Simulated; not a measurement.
# Ni4Sb4Sr2, PBE +U: a self-consistent calculation at fixed positions

Program: an electronic-structure code (development build), plane waves with its own PAW datasets. The cell is a crystal's, with a point defect. It was generated, and needn't be a real material.

## Input

Lengths are in Å, energies in eV and positions fractional. Keys for the starting density, mixing and convergence are left out.

```yaml
crystal:
  lattice:
    - [-2.290331, 2.161666, 5.330226]
    - [4.607097, 0.039545, -0.005426]
    - [2.369421, 6.334936, -5.235381]
  atoms:
    - { symbol: Ni, position: [0.146382, 0.25217, 0.626612], spin: 2.0 }
    - { symbol: Ni, position: [0.620923, 0.18831, 0.111252], spin: 2.0 }
    - { symbol: Ni, position: [0.381929, 0.709285, 0.877581], spin: 2.0 }
    - { symbol: Sb, position: [0.858187, 0.739132, 0.366659] }
    - { symbol: Sr, position: [0.937981, 0.013204, 0.954574] }
    - { symbol: Sr, position: [0.467887, 0.93742, 0.518399] }
    - { symbol: Ni, position: [0.06839, 0.406729, 0.300076], spin: 2.0 }
    - { symbol: Sb, position: [0.560678, 0.364885, 0.835972] }
    - { symbol: Sb, position: [0.432351, 0.63175, 0.207738] }
    - { symbol: Sb, position: [0.946118, 0.631858, 0.673424] }
kpoints:
  mp_grid: { grid: [4, 4, 3], shift: [0.5, 0.0, 0.5] }
magnetization:
  spin_polarized: true
scf:
  occupations: { method: fermi_dirac }
hamiltonian:
  pseudopotentials: { kind: paw }
  xc: pbe
  hubbard:
    sites: [{ species: Ni, l: d, u_eff: 4.79 }]
    projectors: all-electron-ortho-atomic
basis:
  ecutwfc: 420
```

## Result

- Free energy: -56377.4832 eV per cell, -5637.7483 eV per atom (its zero depends on the PAW datasets)
- Energy extrapolated to zero smearing: -56377.4277 eV per cell
- Valence electrons: 152
- k-points at the start of the run: 24
- Spin: collinear, with every site's spin moment under 0.01 μB

Electrons near each atom are the smooth valence density's integral over a sphere (radii in Å: Ni 1.38, Sb 1.40, Sr 1.40). The spheres may overlap, only waves up to 11 Å⁻¹ are summed, and the values aren't ionic charges.

| Atom | Electrons |
|---|---|
| Ni 1 | 17.68 |
| Ni 2 | 17.93 |
| Ni 3 | 17.77 |
| Sb 4 | 13.50 |
| Sr 5 | 8.12 |
| Sr 6 | 8.11 |
| Ni 7 | 17.68 |
| Sb 8 | 13.50 |
| Sb 9 | 13.46 |
| Sb 10 | 13.46 |

Long-wave Fourier components of the smooth valence density, as the integral over the cell of the density times exp(-iG·r), in electrons:

| h k l | d, Å | Re | Im |
|---|---|---|---|
| 0 0 1 | 7.826 | 3.09 | 0.77 |
| 1 0 0 | 5.494 | -2.93 | -5.17 |
| 1 0 -1 | 5.303 | -46.8 | 10.1 |
| 1 -1 -1 | 4.229 | -24.9 | -8.49 |
| 0 1 0 | 4.221 | -22.2 | -2.49 |
| 0 1 1 | 4.013 | 3.24 | 0.25 |
| 1 0 1 | 3.973 | -21.7 | 6.78 |
| 1 -1 0 | 3.958 | -7.05 | 16.5 |
| 0 0 2 | 3.913 | -20.1 | 1.71 |
| 1 0 -2 | 3.762 | -7.87 | 9.06 |
| 1 -1 -2 | 3.522 | 5.59 | -11.5 |
| 0 1 -1 | 3.475 | 5.74 | -4.74 |
| 0 1 2 | 3.151 | 1.35 | -12.9 |
| 1 -1 1 | 3.095 | -0.98 | 12.7 |

This state isn't known to be the ground state.
